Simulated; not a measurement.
# K2RuCl6, PBE0: a self-consistent calculation at fixed positions

Program: an electronic-structure code (development build), plane waves with its own PAW datasets. The cell is a known structure type with other elements put in, at an estimated volume. It was generated, and needn't be a real material.

## Input

Lengths are in Å, energies in eV and positions fractional. Keys for the starting density, mixing and convergence are left out.

```yaml
crystal:
  lattice:
    - [0.0, 4.928651, 4.928651]
    - [4.928651, 0.0, 4.928651]
    - [4.928651, 4.928651, 0.0]
  atoms:
    - { symbol: K, position: [0.25, 0.25, 0.25] }
    - { symbol: K, position: [0.75, 0.75, 0.75] }
    - { symbol: Ru, position: [0.0, 0.0, 0.0] }
    - { symbol: Cl, position: [0.757, 0.243, 0.243] }
    - { symbol: Cl, position: [0.243, 0.757, 0.243] }
    - { symbol: Cl, position: [0.243, 0.757, 0.757] }
    - { symbol: Cl, position: [0.757, 0.243, 0.757] }
    - { symbol: Cl, position: [0.243, 0.243, 0.757] }
    - { symbol: Cl, position: [0.757, 0.757, 0.243] }
kpoints:
  mp_grid: { grid: [2, 2, 2], shift: [0, 0, 0] }
magnetization:
  spin_polarized: false
scf:
  occupations: { method: methfessel_paxton, width: 0.2469 }
hamiltonian:
  pseudopotentials: { kind: paw }
  xc: pbe0
basis:
  ecutwfc: 420
```

## Result

The hybrid ran on the mesh above. Its free energy and density were then corrected to a 3×3×3 mesh, by adding the change that a PBE run showed between the two meshes.

- Free energy: -15449.6228 eV per cell, -1716.6248 eV per atom (its zero depends on the PAW datasets)
- Valence electrons: 76
- k-points at the start of the run: 3
- Spin: not polarised

Electrons near each atom are the smooth valence density's integral over a sphere (radii in Å: K 1.40, Ru 1.40, Cl 1.28). The spheres may overlap, only waves up to 11 Å⁻¹ are summed, and the values aren't ionic charges.

| Atom | Electrons |
|---|---|
| K 1 | 7.78 |
| K 2 | 7.78 |
| Ru 3 | 14.93 |
| Cl 4 | 6.20 |
| Cl 5 | 6.20 |
| Cl 6 | 6.20 |
| Cl 7 | 6.20 |
| Cl 8 | 6.20 |
| Cl 9 | 6.20 |

Long-wave Fourier components of the smooth valence density, as its integral over the cell times exp(-iG·r), in electrons:

| h k l | d, Å | Re | Im |
|---|---|---|---|
| 0 0 1 | 5.691 | 15.0 | 0.00 |
| 0 1 0 | 5.691 | 15.0 | 0.00 |
| 1 0 0 | 5.691 | 15.0 | 0.00 |
| 1 1 1 | 5.691 | 15.0 | 0.00 |
| 0 1 1 | 4.929 | 10.0 | 0.00 |
| 1 0 1 | 4.929 | 10.0 | 0.00 |
| 1 1 0 | 4.929 | 10.0 | 0.00 |
| 0 1 -1 | 3.485 | 13.5 | 0.00 |
| 1 0 -1 | 3.485 | 13.5 | 0.00 |
| 1 1 2 | 3.485 | 13.5 | 0.00 |
| 1 -1 0 | 3.485 | 13.5 | 0.00 |
| 1 2 1 | 3.485 | 13.5 | 0.00 |
| 2 1 1 | 3.485 | 13.5 | 0.00 |
| 0 1 2 | 2.972 | 9.09 | 0.00 |

This state isn't known to be the ground state.
